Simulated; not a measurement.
# ZrCaSi2B7, r2SCAN: a self-consistent calculation at fixed positions

Program: an electronic-structure code (development build), plane waves with its own PAW datasets. The cell is a known structure type with other elements put in, at an estimated volume. It was generated, and needn't be a real material.

## Input

Lengths are in Å, energies in eV and positions fractional. Keys for the starting density, mixing and convergence are left out.

```yaml
crystal:
  lattice:
    - [3.366117, 4.253825, 0.0]
    - [3.366117, -4.253825, 0.0]
    - [0.932864, 0.0, -4.508593]
  atoms:
    - { symbol: Zr, position: [0.314, 0.686, 0.5] }
    - { symbol: Ca, position: [0.7063, 0.2937, 0.5] }
    - { symbol: Si, position: [0.2043, 0.2203, 0.0813] }
    - { symbol: Si, position: [0.7797, 0.7957, 0.9187] }
    - { symbol: B, position: [0.9387, 0.0613, 0.0] }
    - { symbol: B, position: [0.3734, 0.3734, 0.7804] }
    - { symbol: B, position: [0.6266, 0.6266, 0.2196] }
    - { symbol: B, position: [0.3434, 0.0336, 0.2595] }
    - { symbol: B, position: [0.9664, 0.6566, 0.7405] }
    - { symbol: B, position: [0.1179, 0.4101, 0.2897] }
    - { symbol: B, position: [0.5899, 0.8821, 0.7103] }
kpoints:
  mp_grid: { grid: [4, 4, 4], shift: [0.0, 0.0, 0.0] }
magnetization:
  spin_polarized: false
scf:
  occupations: { method: methfessel_paxton, width: 0.0329 }
  lower_state_search: "off"
hamiltonian:
  pseudopotentials: { kind: paw }
  xc: r2scan
basis:
  ecutwfc: 500
```

## Result

- Free energy: -8354.8708 eV per cell, -759.5337 eV per atom (its zero depends on the PAW datasets)
- Energy extrapolated to zero smearing: -8354.8706 eV per cell
- Valence electrons: 51
- k-points at the start of the run: 24
- Spin: not polarised

Electrons near each atom are the smooth valence density's integral over a sphere (radii in Å: Zr 1.40, Ca 1.40, Si 1.40, B 1.15). The spheres may overlap, only waves up to 11 Å⁻¹ are summed, and the values aren't ionic charges.

| Atom | Electrons |
|---|---|
| Zr 1 | 11.38 |
| Ca 2 | 9.07 |
| Si 3 | 6.03 |
| Si 4 | 6.03 |
| B 5 | 3.34 |
| B 6 | 3.16 |
| B 7 | 3.16 |
| B 8 | 3.11 |
| B 9 | 3.11 |
| B 10 | 3.17 |
| B 11 | 3.17 |

Long-wave Fourier components of the smooth valence density, as its integral over the cell times exp(-iG·r), in electrons:

| h k l | d, Å | Re | Im |
|---|---|---|---|
| 0 1 0 | 5.211 | -4.90 | 1.77 |
| 1 0 0 | 5.211 | -4.90 | -1.77 |
| 0 0 1 | 4.509 | -10.3 | 0.00 |
| 1 -1 0 | 4.254 | -4.41 | 4.26 |
| 0 1 1 | 3.717 | 3.58 | -1.22 |
| 1 0 1 | 3.717 | 3.58 | 1.22 |
| 1 1 0 | 3.296 | 6.13 | 0.00 |
| 0 1 -1 | 3.168 | 8.31 | -1.01 |
| 1 0 -1 | 3.168 | 8.31 | 1.01 |
| 1 -1 1 | 3.094 | 13.5 | -0.76 |
| 1 -1 -1 | 3.094 | 13.5 | -0.76 |
| 1 1 1 | 2.962 | -15.9 | 0.00 |
| 0 2 0 | 2.606 | -7.18 | -0.99 |
| 2 0 0 | 2.606 | -7.18 | 0.99 |

This state isn't known to be the ground state.
